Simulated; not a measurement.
# S8Cl2Sm4, r2SCAN: a self-consistent calculation at fixed positions

Program: an electronic-structure code (development build), plane waves with its own PAW datasets. The cell is a known structure type with other elements put in, then strained and with its atoms displaced. It was generated, and needn't be a real material.

## Input

Lengths are in Å, energies in eV and positions fractional. Keys for the starting density, mixing and convergence are left out.

```yaml
crystal:
  lattice:
    - [-0.048618, 5.556036, 5.595075]
    - [5.499215, 0.002716, 5.543741]
    - [5.546312, 5.5518, -0.044382]
  atoms:
    - { symbol: S, position: [0.380295, 0.386665, 0.379195] }
    - { symbol: S, position: [0.405758, 0.854245, 0.875615] }
    - { symbol: S, position: [0.406239, 0.380342, 0.842249] }
    - { symbol: S, position: [0.879064, 0.395399, 0.870755] }
    - { symbol: S, position: [0.852408, 0.381264, 0.383695] }
    - { symbol: S, position: [0.868967, 0.865053, 0.870735] }
    - { symbol: S, position: [0.376468, 0.852084, 0.386626] }
    - { symbol: S, position: [0.873863, 0.857823, 0.385923] }
    - { symbol: Cl, position: [0.007368, 0.996927, 0.978668] }
    - { symbol: Cl, position: [0.241433, 0.242409, 0.258393] }
    - { symbol: Sm, position: [0.613685, 0.616584, 0.641712] }
    - { symbol: Sm, position: [0.116165, 0.625716, 0.625414] }
    - { symbol: Sm, position: [0.632582, 0.6186, 0.116451] }
    - { symbol: Sm, position: [0.622393, 0.111166, 0.639643] }
kpoints:
  mp_grid: { grid: [3, 3, 3], shift: [0.5, 0.0, 0.0] }
magnetization:
  spin_polarized: false
scf:
  occupations: { method: fermi_dirac, width: 0.0301 }
  lower_state_search: "off"
hamiltonian:
  pseudopotentials: { kind: paw }
  xc: r2scan
basis:
  ecutwfc: 500
```

## Result

- Free energy: -42442.2651 eV per cell, -3031.5904 eV per atom (its zero depends on the PAW datasets)
- Energy extrapolated to zero smearing: -42442.2522 eV per cell
- Valence electrons: 126
- k-points at the start of the run: 14
- Spin: not polarised

Electrons near each atom are the smooth valence density's integral over a sphere (radii in Å: S 1.32, Cl 1.28, Sm 1.40). The spheres may overlap, only waves up to 11 Å⁻¹ are summed, and the values aren't ionic charges.

| Atom | Electrons |
|---|---|
| S 1 | 5.29 |
| S 2 | 5.40 |
| S 3 | 5.40 |
| S 4 | 5.37 |
| S 5 | 5.28 |
| S 6 | 5.36 |
| S 7 | 5.28 |
| S 8 | 5.27 |
| Cl 9 | 6.10 |
| Cl 10 | 6.07 |
| Sm 11 | 13.80 |
| Sm 12 | 13.76 |
| Sm 13 | 13.79 |
| Sm 14 | 13.74 |

Long-wave Fourier components of the smooth valence density, as its integral over the cell times exp(-iG·r), in electrons:

| h k l | d, Å | Re | Im |
|---|---|---|---|
| 1 0 0 | 6.464 | -14.7 | 15.3 |
| 0 0 1 | 6.458 | -12.8 | 17.9 |
| 1 1 1 | 6.389 | -14.3 | -15.1 |
| 0 1 0 | 6.385 | -15.5 | 15.8 |
| 1 1 0 | 5.591 | 0.21 | -0.78 |
| 1 0 1 | 5.553 | -2.63 | 0.55 |
| 0 1 1 | 5.546 | -1.22 | 0.81 |
| 1 0 -1 | 3.972 | 9.35 | 4.47 |
| 2 1 1 | 3.942 | 9.42 | -1.83 |
| 0 1 -1 | 3.937 | 9.36 | 0.37 |
| 1 -1 0 | 3.925 | 9.40 | -1.13 |
| 1 1 2 | 3.924 | 9.09 | -0.76 |
| 1 2 1 | 3.904 | 9.44 | 1.47 |
| 2 1 0 | 3.384 | 14.2 | 16.6 |

This state isn't known to be the ground state.
